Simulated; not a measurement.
# In2Se4Tl2, BLYP: a self-consistent calculation at fixed positions

Program: an electronic-structure code (development build), plane waves with its own PAW datasets. The cell is strained, with displaced atoms. It was generated, and needn't be a real material.

## Input

Lengths are in Å, energies in eV and positions fractional. Keys for the starting density, mixing and convergence are left out.

```yaml
crystal:
  lattice:
    - [-4.091032, 4.073438, 3.375956]
    - [4.139338, -4.024491, 3.375199]
    - [4.032903, 3.966361, -3.31819]
  atoms:
    - { symbol: In, position: [0.758014, 0.228777, 0.423162] }
    - { symbol: In, position: [0.304949, 0.801946, 0.511668] }
    - { symbol: Se, position: [0.704419, 0.178957, 0.793129] }
    - { symbol: Se, position: [0.213265, 0.287805, 0.501866] }
    - { symbol: Se, position: [0.258263, 0.791381, 0.149578] }
    - { symbol: Se, position: [0.7887, 0.651589, 0.490436] }
    - { symbol: Tl, position: [0.251681, 0.263177, 0.050556] }
    - { symbol: Tl, position: [0.728185, 0.728315, 0.974149] }
kpoints:
  mp_grid: { grid: [4, 4, 3], shift: [0.0, 0.0, 0.5] }
magnetization:
  spin_polarized: false
scf:
  occupations: { method: gaussian, width: 0.2324 }
  lower_state_search: "off"
hamiltonian:
  pseudopotentials: { kind: paw }
  xc: blyp
basis:
  ecutwfc: 420
```

## Result

- Free energy: -56094.2202 eV per cell, -7011.7775 eV per atom (its zero depends on the PAW datasets)
- Energy extrapolated to zero smearing: -56094.2189 eV per cell
- Valence electrons: 116
- k-points at the start of the run: 26
- Spin: not polarised

Electrons near each atom are the smooth valence density's integral over a sphere (radii in Å: In 1.40, Se 1.40, Tl 1.40). The spheres may overlap, only waves up to 11 Å⁻¹ are summed, and the values aren't ionic charges.

| Atom | Electrons |
|---|---|
| In 1 | 11.42 |
| In 2 | 11.67 |
| Se 3 | 15.16 |
| Se 4 | 14.90 |
| Se 5 | 15.16 |
| Se 6 | 14.92 |
| Tl 7 | 11.22 |
| Tl 8 | 11.19 |

Long-wave Fourier components of the smooth valence density, as the integral over the cell of the density times exp(-iG·r), in electrons:

| h k l | d, Å | Re | Im |
|---|---|---|---|
| 1 -1 0 | 5.772 | -6.17 | -2.10 |
| 0 0 1 | 5.689 | -16.0 | -4.26 |
| 0 1 0 | 5.241 | 0.74 | -1.84 |
| 1 0 0 | 5.207 | -2.60 | -0.10 |
| 1 0 -1 | 5.168 | 15.9 | 0.32 |
| 0 1 -1 | 5.133 | -5.16 | 3.39 |
| 1 -1 -1 | 4.085 | 8.03 | 2.08 |
| 1 -1 1 | 4.019 | 0.29 | 1.63 |
| 1 1 -1 | 3.375 | 12.7 | 9.59 |
| 1 -2 0 | 3.228 | -37.6 | 8.50 |
| 0 1 1 | 3.217 | 19.2 | 7.74 |
| 2 -1 -1 | 3.212 | -32.8 | 3.85 |
| 2 -1 0 | 3.204 | 17.7 | -4.03 |
| 1 0 1 | 3.192 | -23.5 | -6.41 |

This state isn't known to be the ground state.
